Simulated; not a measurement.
# Mg2Mn4O8, PBE: a self-consistent calculation at fixed positions

Program: an electronic-structure code (development build), plane waves with its own PAW datasets. The cell matches entry 1528844 of the Crystallography Open Database, at 1.013 times its volume per atom.

## Input

Lengths are in Å, energies in eV and positions fractional. Keys for the starting density, mixing and convergence are left out.

```yaml
crystal:
  lattice:
    - [0.0, 5.75112, 0.0]
    - [5.75112, 0.0, 0.0]
    - [2.87556, 2.87556, -4.66155]
  atoms:
    - { symbol: Mg, position: [0.0, 0.0, 0.0] }
    - { symbol: Mg, position: [0.75, 0.25, 0.5] }
    - { symbol: Mn, position: [0.875, 0.625, 0.75] }
    - { symbol: Mn, position: [0.375, 0.625, 0.25] }
    - { symbol: Mn, position: [0.375, 0.625, 0.75] }
    - { symbol: Mn, position: [0.375, 0.125, 0.25] }
    - { symbol: O, position: [0.624, 0.377, 0.246] }
    - { symbol: O, position: [0.127, 0.38, 0.746] }
    - { symbol: O, position: [0.13, 0.377, 0.246] }
    - { symbol: O, position: [0.127, 0.874, 0.746] }
    - { symbol: O, position: [0.126, 0.873, 0.254] }
    - { symbol: O, position: [0.623, 0.376, 0.754] }
    - { symbol: O, position: [0.62, 0.873, 0.254] }
    - { symbol: O, position: [0.623, 0.87, 0.754] }
kpoints:
  mp_grid: { grid: [4, 4, 4], shift: [0.0, 0.0, 0.5] }
magnetization:
  spin_polarized: false
scf:
  occupations: { method: cold, width: 0.099 }
  lower_state_search: "off"
hamiltonian:
  pseudopotentials: { kind: paw }
  xc: pbe
basis:
  ecutwfc: 420
```

## Result

- Free energy: -23982.2300 eV per cell, -1713.0164 eV per atom (its zero depends on the PAW datasets)
- Energy extrapolated to zero smearing: -23982.2251 eV per cell
- Valence electrons: 128
- k-points at the start of the run: 11
- Spin: not polarised

Electrons near each atom are the smooth valence density's integral over a sphere (radii in Å: Mg 1.40, Mn 1.40, O 0.95). The spheres may overlap, only waves up to 11 Å⁻¹ are summed, and the values aren't ionic charges.

| Atom | Electrons |
|---|---|
| Mg 1 | 10.39 |
| Mg 2 | 10.39 |
| Mn 3 | 14.66 |
| Mn 4 | 14.66 |
| Mn 5 | 14.66 |
| Mn 6 | 14.66 |
| O 7 | 5.66 |
| O 8 | 5.66 |
| O 9 | 5.66 |
| O 10 | 5.66 |
| O 11 | 5.66 |
| O 12 | 5.66 |
| O 13 | 5.66 |
| O 14 | 5.66 |

Long-wave Fourier components of the smooth valence density, as its integral over the cell times exp(-iG·r), in electrons:

| h k l | d, Å | Re | Im |
|---|---|---|---|
| 0 1 0 | 4.895 | -9.99 | 9.99 |
| 0 1 1 | 4.895 | -9.99 | -9.99 |
| 1 0 0 | 4.895 | -9.99 | -9.99 |
| 1 0 1 | 4.895 | -9.99 | 9.99 |
| 1 1 0 | 3.064 | 14.3 | 0.00 |
| 1 1 2 | 3.064 | 14.3 | 0.00 |
| 1 -1 1 | 3.064 | 14.3 | 0.00 |
| 1 -1 -1 | 3.064 | 14.3 | 0.00 |
| 0 2 1 | 2.876 | 14.0 | 0.00 |
| 2 0 1 | 2.876 | 14.0 | 0.00 |
| 0 1 2 | 2.734 | 20.4 | -20.4 |
| 0 1 -1 | 2.734 | 20.4 | 20.4 |
| 1 0 2 | 2.734 | 20.4 | 20.4 |
| 1 0 -1 | 2.734 | 20.4 | -20.4 |

This state isn't known to be the ground state.
